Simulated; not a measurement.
# Ni2LaSi2, LDA: a self-consistent calculation at fixed positions

Program: an electronic-structure code (development build), plane waves with its own PAW datasets. The cell is a known structure type with other elements put in, at an estimated volume. It was generated, and needn't be a real material.

## Input

Lengths are in Å, energies in eV and positions fractional. Keys for the starting density, mixing and convergence are left out.

```yaml
crystal:
  lattice:
    - [0.0, 4.03619073, 0.0]
    - [4.03619073, 0.0, 0.0]
    - [2.01809586, 2.01809586, -4.79021333]
  atoms:
    - { symbol: Ni, position: [0.75, 0.25, 0.5], spin: 2, spin_axis: [0.09491, 0.98984, 0.10586] }
    - { symbol: Ni, position: [0.25, 0.75, 0.5], spin: 2, spin_axis: [0.20201, 0.93452, 0.29302] }
    - { symbol: La, position: [0.0, 0.0, 0.0] }
    - { symbol: Si, position: [0.371, 0.371, 0.258] }
    - { symbol: Si, position: [0.629, 0.629, 0.742] }
kpoints:
  mp_grid: { grid: [5, 5, 4], shift: [0.0, 0.0, 0.0] }
magnetization:
  noncollinear: true
  spin_orbit: false
scf:
  occupations: { method: fermi_dirac }
hamiltonian:
  pseudopotentials: { kind: paw }
  xc: lda
basis:
  ecutwfc: 420
```

## Result

- Free energy: -18844.3543 eV per cell, -3768.8709 eV per atom (its zero depends on the PAW datasets)
- Energy extrapolated to zero smearing: -18844.2885 eV per cell
- Valence electrons: 55
- k-points at the start of the run: 33
- Spin: spinor wavefunctions, with every site's spin moment under 0.01 μB

Electrons near each atom are the smooth valence density's integral over a sphere (radii in Å: Ni 1.38, La 1.40, Si 1.40). The spheres may overlap, only waves up to 11 Å⁻¹ are summed, and the values aren't ionic charges.

| Atom | Electrons |
|---|---|
| Ni 1 | 17.94 |
| Ni 2 | 17.94 |
| La 3 | 8.35 |
| Si 4 | 3.71 |
| Si 5 | 3.71 |

Long-wave Fourier components of the smooth valence density, as its integral over the cell times exp(-iG·r), in electrons:

| h k l | d, Å | Re | Im |
|---|---|---|---|
| 0 0 1 | 4.790 | -25.1 | 0.00 |
| 0 1 0 | 3.720 | 3.09 | 0.00 |
| 0 1 1 | 3.720 | 3.09 | 0.00 |
| 1 0 0 | 3.720 | 3.09 | 0.00 |
| 1 0 1 | 3.720 | 3.09 | 0.00 |
| 1 -1 0 | 2.854 | -21.1 | 0.00 |
| 1 1 1 | 2.854 | -21.1 | 0.00 |
| 0 1 2 | 2.504 | 3.62 | 0.00 |
| 0 1 -1 | 2.504 | 3.62 | 0.00 |
| 1 0 2 | 2.504 | 3.62 | 0.00 |
| 1 0 -1 | 2.504 | 3.62 | 0.00 |
| 1 -1 1 | 2.452 | 26.9 | 0.00 |
| 1 -1 -1 | 2.452 | 26.9 | 0.00 |
| 1 1 0 | 2.452 | 26.9 | 0.00 |

This state isn't known to be the ground state.
